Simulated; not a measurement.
# Hg2Se4V, RPBE with spin-orbit coupling: a self-consistent calculation at fixed positions

Program: an electronic-structure code (development build), plane waves with its own PAW datasets. The cell is a known structure type with other elements put in, at an estimated volume. It was generated, and needn't be a real material.

## Input

Lengths are in Å, energies in eV and positions fractional. Keys for the starting density, mixing and convergence are left out.

```yaml
crystal:
  lattice:
    - [0.0, 5.566199, 0.0]
    - [5.566199, 0.0, 0.0]
    - [2.7831, 2.7831, -5.567644]
  atoms:
    - { symbol: Hg, position: [0.5, 0.5, 0.0] }
    - { symbol: Hg, position: [0.25, 0.75, 0.5] }
    - { symbol: Se, position: [0.876, 0.3123, 0.7792] }
    - { symbol: Se, position: [0.6877, 0.6552, 0.2208] }
    - { symbol: Se, position: [0.3448, 0.9085, 0.7792] }
    - { symbol: Se, position: [0.0915, 0.124, 0.2208] }
    - { symbol: V, position: [0.75, 0.25, 0.5], spin: 2, spin_axis: [0.0, 1.0, 0.0] }
kpoints:
  mp_grid: { grid: [4, 4, 3], shift: [0.5, 0.5, 0.5] }
magnetization:
  noncollinear: true
  spin_orbit: true
scf:
  occupations: { method: gaussian, width: 0.0568 }
hamiltonian:
  pseudopotentials: { kind: paw_fr }
  xc: rpbe
basis:
  ecutwfc: 420
```

## Result

- Free energy: -52556.5693 eV per cell, -7508.0813 eV per atom (its zero depends on the PAW datasets)
- Energy extrapolated to zero smearing: -52556.5672 eV per cell
- Valence electrons: 117
- k-points at the start of the run: 48
- Spin: spinor wavefunctions
- Total spin moment of the cell: about (0.0, 1.0, 0.0) μB

Electrons near each atom are the smooth valence density's integral over a sphere (radii in Å: Hg 1.40, Se 1.40, V 1.40). The spheres may overlap, only waves up to 11 Å⁻¹ are summed, and the values aren't ionic charges. The spin moments are the program's own, under a smooth weight round each atom that overlaps its neighbours', so an atom can show some of a neighbour's spin and they needn't add up to the total.

| Atom | Electrons | Spin moment (x, y, z), μB |
|---|---|---|
| Hg 1 | 18.76 | 0.00, -0.01, 0.00 |
| Hg 2 | 18.68 | 0.00, 0.00, 0.00 |
| Se 3 | 15.07 | 0.00, -0.05, 0.00 |
| Se 4 | 15.07 | 0.00, -0.05, 0.00 |
| Se 5 | 15.07 | 0.00, -0.05, 0.00 |
| Se 6 | 15.07 | 0.00, -0.05, 0.00 |
| V 7 | 12.13 | 0.00, 1.10, 0.00 |

Long-wave Fourier components of the smooth valence density, as its integral over the cell times exp(-iG·r), in electrons:

| h k l | d, Å | Re | Im |
|---|---|---|---|
| 0 0 1 | 5.568 | -0.83 | 0.00 |
| 0 1 1 | 4.979 | -8.21 | -2.33 |
| 1 0 0 | 4.979 | -8.21 | -2.33 |
| 0 1 0 | 4.979 | -8.21 | 2.33 |
| 1 0 1 | 4.979 | -8.21 | 2.33 |
| 1 -1 0 | 3.936 | -8.22 | 0.00 |
| 1 1 1 | 3.936 | -8.22 | 0.00 |
| 1 -1 -1 | 3.214 | 35.3 | 42.5 |
| 1 1 0 | 3.214 | 35.3 | -42.5 |
| 1 1 2 | 3.214 | 35.3 | 42.5 |
| 1 -1 1 | 3.214 | 35.3 | -42.5 |
| 0 1 2 | 3.088 | -17.0 | 8.22 |
| 0 1 -1 | 3.088 | -17.0 | -8.22 |
| 1 0 2 | 3.088 | -17.0 | -8.22 |

This state isn't known to be the ground state.
